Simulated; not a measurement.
# TiS2Li, B3LYP: a self-consistent calculation at fixed positions

Program: an electronic-structure code (development build), plane waves with its own PAW datasets. The cell is strained, with displaced atoms. It was generated, and needn't be a real material.

## Input

Lengths are in Å, energies in eV and positions fractional. Keys for the starting density, mixing and convergence are left out.

```yaml
crystal:
  lattice:
    - [1.720005, 2.990907, 3.0e-05]
    - [-1.729845, 2.996588, -0.008273]
    - [0.014854, -0.008514, 6.237935]
  atoms:
    - { symbol: Ti, position: [0.010317, 0.99784, 0.992026], spin: 1.0 }
    - { symbol: S, position: [0.286161, 0.323813, 0.214302] }
    - { symbol: S, position: [0.786038, 0.669401, 0.722428] }
    - { symbol: Li, position: [0.926369, 0.969462, 0.469704] }
kpoints:
  mp_grid: { grid: [6, 6, 3], shift: [0, 0, 0] }
magnetization:
  spin_polarized: true
scf:
  occupations: { method: fermi_dirac }
hamiltonian:
  pseudopotentials: { kind: paw }
  xc: b3lyp
basis:
  ecutwfc: 420
```

## Result

- Free energy: -4529.3946 eV per cell, -1132.3487 eV per atom (its zero depends on the PAW datasets)
- Energy extrapolated to zero smearing: -4529.3945 eV per cell
- Valence electrons: 27
- k-points at the start of the run: 56
- Spin: collinear
- Total spin moment of the cell: about 1.0 μB

Electrons near each atom are the smooth valence density's integral over a sphere (radii in Å: Ti 1.40, S 1.32, Li 1.40). The spheres may overlap, only waves up to 11 Å⁻¹ are summed, and the values aren't ionic charges. The spin moments are the program's own, from other spheres that don't overlap.

| Atom | Electrons | Spin moment, μB |
|---|---|---|
| Ti 1 | 10.97 | 0.74 |
| S 2 | 5.60 | 0.00 |
| S 3 | 5.49 | -0.01 |
| Li 4 | 3.11 | 0.00 |

Long-wave Fourier components of the smooth valence density, as its integral over the cell times exp(-iG·r), in electrons:

| h k l | d, Å | Re | Im |
|---|---|---|---|
| 0 0 1 | 6.238 | 8.10 | 0.15 |
| 0 0 2 | 3.119 | 3.83 | -0.83 |
| 1 1 0 | 2.994 | 3.98 | 1.80 |
| 0 1 0 | 2.993 | 6.59 | 0.41 |
| 1 0 0 | 2.985 | 8.86 | 0.37 |
| 0 1 -1 | 2.705 | 8.67 | -0.96 |
| 1 1 -1 | 2.702 | 3.10 | -0.60 |
| 1 1 1 | 2.696 | 7.37 | -1.35 |
| 1 0 1 | 2.695 | 0.80 | -1.06 |
| 0 1 1 | 2.693 | 1.18 | -1.10 |
| 1 0 -1 | 2.690 | 8.90 | -3.08 |
| 0 1 -2 | 2.166 | 7.90 | -1.15 |
| 1 1 -2 | 2.163 | 8.36 | -1.52 |
| 1 0 2 | 2.159 | 6.04 | 1.32 |

This state isn't known to be the ground state. A hybrid can settle in a wrong state on a partly filled d or f shell, so these values are doubtful.
